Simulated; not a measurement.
# LaBr2, a composed functional: a self-consistent calculation at fixed positions

Program: an electronic-structure code (development build), plane waves with its own PAW datasets. The cell is a known structure type with other elements put in, at an estimated volume. It was generated, and needn't be a real material.

## Input

Lengths are in Å, energies in eV and positions fractional. Keys for the starting density, mixing and convergence are left out.

```yaml
crystal:
  lattice:
    - [0.0, 3.614822, 3.614822]
    - [3.614822, 0.0, 3.614822]
    - [3.614822, 3.614822, 0.0]
  atoms:
    - { symbol: La, position: [0.0, 0.0, 0.0] }
    - { symbol: Br, position: [0.25, 0.25, 0.25] }
    - { symbol: Br, position: [0.75, 0.75, 0.75] }
kpoints:
  mp_grid: { grid: [4, 4, 4], shift: [0.0, 0.0, 0.0] }
magnetization:
  spin_polarized: false
scf:
  occupations: { method: fermi_dirac }
  lower_state_search: "off"
hamiltonian:
  pseudopotentials: { kind: paw }
  xc: { exchange: slater, correlation: pbe }
basis:
  ecutwfc: 420
```

## Result

- Free energy: -11324.5922 eV per cell, -3774.8641 eV per atom (its zero depends on the PAW datasets)
- Energy extrapolated to zero smearing: -11324.5186 eV per cell
- Valence electrons: 25
- k-points at the start of the run: 8
- Spin: not polarised

Electrons near each atom are the smooth valence density's integral over a sphere (radii in Å: La 1.40, Br 1.40). The spheres may overlap, only waves up to 11 Å⁻¹ are summed, and the values aren't ionic charges.

| Atom | Electrons |
|---|---|
| La 1 | 8.16 |
| Br 2 | 6.07 |
| Br 3 | 6.07 |

Long-wave Fourier components of the smooth valence density, as its integral over the cell times exp(-iG·r), in electrons:

| h k l | d, Å | Re | Im |
|---|---|---|---|
| 1 1 1 | 4.174 | 6.11 | 0.00 |
| 0 1 0 | 4.174 | 6.11 | 0.00 |
| 1 0 0 | 4.174 | 6.11 | 0.00 |
| 0 0 1 | 4.174 | 6.11 | 0.00 |
| 0 1 1 | 3.615 | -2.28 | 0.00 |
| 1 0 1 | 3.615 | -2.28 | 0.00 |
| 1 1 0 | 3.615 | -2.28 | 0.00 |
| 1 2 1 | 2.556 | 6.89 | 0.00 |
| 2 1 1 | 2.556 | 6.89 | 0.00 |
| 1 1 2 | 2.556 | 6.89 | 0.00 |
| 1 -1 0 | 2.556 | 6.89 | 0.00 |
| 0 1 -1 | 2.556 | 6.89 | 0.00 |
| 1 0 -1 | 2.556 | 6.89 | 0.00 |
| 2 2 1 | 2.180 | 1.92 | 0.00 |

This state isn't known to be the ground state.
